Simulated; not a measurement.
# Ga2Se4Tl2, r2SCAN: a self-consistent calculation at fixed positions

Program: an electronic-structure code (development build), plane waves with its own PAW datasets. The cell is a known structure type with other elements put in, at an estimated volume, with no exact symmetry. It was generated, and needn't be a real material.

## Input

Lengths are in Å, energies in eV and positions fractional. Keys for the starting density, mixing and convergence are left out.

```yaml
crystal:
  lattice:
    - [0.1024409, -0.03902463, 6.61665041]
    - [4.19981541, -4.07626822, 3.39517165]
    - [3.96930476, 3.94819847, -3.26939349]
  atoms:
    - { symbol: Ga, position: [0.762552, 0.494124, 0.507892] }
    - { symbol: Ga, position: [0.25624, 0.498831, 0.501479] }
    - { symbol: Se, position: [0.680623, 0.49561, 0.845233] }
    - { symbol: Se, position: [0.172378, 0.155193, 0.502586] }
    - { symbol: Se, position: [0.319119, 0.507314, 0.157711] }
    - { symbol: Se, position: [0.828951, 0.835845, 0.499958] }
    - { symbol: Tl, position: [0.238654, 0.009553, 0.992631] }
    - { symbol: Tl, position: [0.75856, 0.995787, 0.998159] }
kpoints:
  mp_grid: { grid: [4, 3, 3], shift: [0.5, 0.5, 0.0] }
magnetization:
  spin_polarized: false
scf:
  occupations: { method: fermi_dirac }
  lower_state_search: "off"
hamiltonian:
  pseudopotentials: { kind: paw }
  xc: r2scan
basis:
  ecutwfc: 500
```

## Result

- Free energy: -52415.1608 eV per cell, -6551.8951 eV per atom (its zero depends on the PAW datasets)
- Energy extrapolated to zero smearing: -52415.1605 eV per cell
- Valence electrons: 116
- k-points at the start of the run: 18
- Spin: not polarised

Electrons near each atom are the smooth valence density's integral over a sphere (radii in Å: Ga 1.40, Se 1.40, Tl 1.40). The spheres may overlap, only waves up to 11 Å⁻¹ are summed, and the values aren't ionic charges.

| Atom | Electrons |
|---|---|
| Ga 1 | 11.87 |
| Ga 2 | 11.85 |
| Se 3 | 15.00 |
| Se 4 | 14.98 |
| Se 5 | 14.98 |
| Se 6 | 14.98 |
| Tl 7 | 11.14 |
| Tl 8 | 11.13 |

Long-wave Fourier components of the smooth valence density, as its integral over the cell times exp(-iG·r), in electrons:

| h k l | d, Å | Re | Im |
|---|---|---|---|
| 0 1 0 | 5.799 | -14.8 | -0.17 |
| 0 0 1 | 5.620 | -14.3 | 1.34 |
| 1 1 0 | 5.218 | -0.68 | -0.43 |
| 1 1 -1 | 5.121 | -0.47 | 0.42 |
| 1 0 0 | 5.065 | 3.10 | -0.08 |
| 1 0 -1 | 5.064 | 2.02 | 0.07 |
| 0 1 1 | 4.082 | 11.6 | 0.04 |
| 0 1 -1 | 3.991 | 9.42 | -0.26 |
| 2 1 -1 | 3.307 | 12.4 | 2.37 |
| 1 2 0 | 3.262 | -34.6 | -0.99 |
| 1 2 -1 | 3.215 | 33.1 | 1.33 |
| 1 1 1 | 3.183 | 34.7 | -0.23 |
| 1 -1 -1 | 3.173 | -33.5 | 0.28 |
| 1 -1 0 | 3.151 | 32.1 | -0.55 |

This state isn't known to be the ground state.
